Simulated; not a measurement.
# Al2H8Na2, PBE: a self-consistent calculation at fixed positions

Program: an electronic-structure code (development build), plane waves with its own PAW datasets. The cell is disordered. It was generated, and needn't be a real material.

## Input

Lengths are in Å, energies in eV and positions fractional. Keys for the starting density, mixing and convergence are left out.

```yaml
crystal:
  lattice:
    - [5.553241, -1.516752, 0.117008]
    - [0.166227, 5.2711, -0.745986]
    - [0.362867, 0.378662, 4.961676]
  atoms:
    - { symbol: Al, position: [0.957827, 0.640183, 0.025351] }
    - { symbol: Al, position: [0.006233, 0.54582, 0.520032] }
    - { symbol: H, position: [0.771517, 0.005809, 0.138932] }
    - { symbol: H, position: [0.056798, 0.02975, 0.171891] }
    - { symbol: H, position: [0.194787, 0.928747, 0.362538] }
    - { symbol: H, position: [0.484586, 0.159588, 0.238135] }
    - { symbol: H, position: [0.159086, 0.353924, 0.881288] }
    - { symbol: H, position: [0.278675, 0.775501, 0.798583] }
    - { symbol: H, position: [0.48219, 0.018671, 0.981683] }
    - { symbol: H, position: [0.703061, 0.245169, 0.060137] }
    - { symbol: Na, position: [0.45359, 0.604754, 0.18601] }
    - { symbol: Na, position: [0.796884, 0.005714, 0.643431] }
kpoints:
  mp_grid: { grid: [3, 4, 4], shift: [0.0, 0.5, 0.0] }
magnetization:
  spin_polarized: false
scf:
  occupations: { method: fermi_dirac }
  lower_state_search: "off"
hamiltonian:
  pseudopotentials: { kind: paw }
  xc: pbe
basis:
  ecutwfc: 420
```

## Result

- Free energy: -4166.0499 eV per cell, -347.1708 eV per atom (its zero depends on the PAW datasets)
- Energy extrapolated to zero smearing: -4166.0136 eV per cell
- Valence electrons: 32
- k-points at the start of the run: 24
- Spin: not polarised

Electrons near each atom are the smooth valence density's integral over a sphere (radii in Å: Al 1.40, H 0.66, Na 1.40). The spheres may overlap, only waves up to 11 Å⁻¹ are summed, and the values aren't ionic charges.

| Atom | Electrons |
|---|---|
| Al 1 | 1.97 |
| Al 2 | 1.92 |
| H 3 | 0.55 |
| H 4 | 0.49 |
| H 5 | 0.53 |
| H 6 | 0.51 |
| H 7 | 0.55 |
| H 8 | 0.54 |
| H 9 | 0.51 |
| H 10 | 0.52 |
| Na 11 | 8.29 |
| Na 12 | 8.27 |

Long-wave Fourier components of the smooth valence density, as the integral over the cell of the density times exp(-iG·r), in electrons:

| h k l | d, Å | Re | Im |
|---|---|---|---|
| 1 0 0 | 5.590 | -2.05 | 4.45 |
| 0 1 0 | 5.173 | 2.32 | 4.91 |
| 0 0 1 | 4.971 | 1.34 | -2.74 |
| 1 -1 0 | 4.325 | 2.77 | 11.3 |
| 1 0 1 | 3.826 | -10.6 | 3.93 |
| 0 1 -1 | 3.672 | -8.73 | -7.55 |
| 1 0 -1 | 3.613 | 1.52 | -11.9 |
| 0 1 1 | 3.503 | -2.33 | 9.32 |
| 1 1 0 | 3.424 | 8.00 | 5.18 |
| 1 -1 1 | 3.408 | -1.49 | -4.27 |
| 1 -1 -1 | 3.136 | 1.10 | 1.69 |
| 1 1 1 | 2.826 | -5.59 | -8.60 |
| 1 1 -1 | 2.814 | 7.04 | 0.62 |
| 2 0 0 | 2.795 | -0.24 | 6.40 |

This state isn't known to be the ground state.
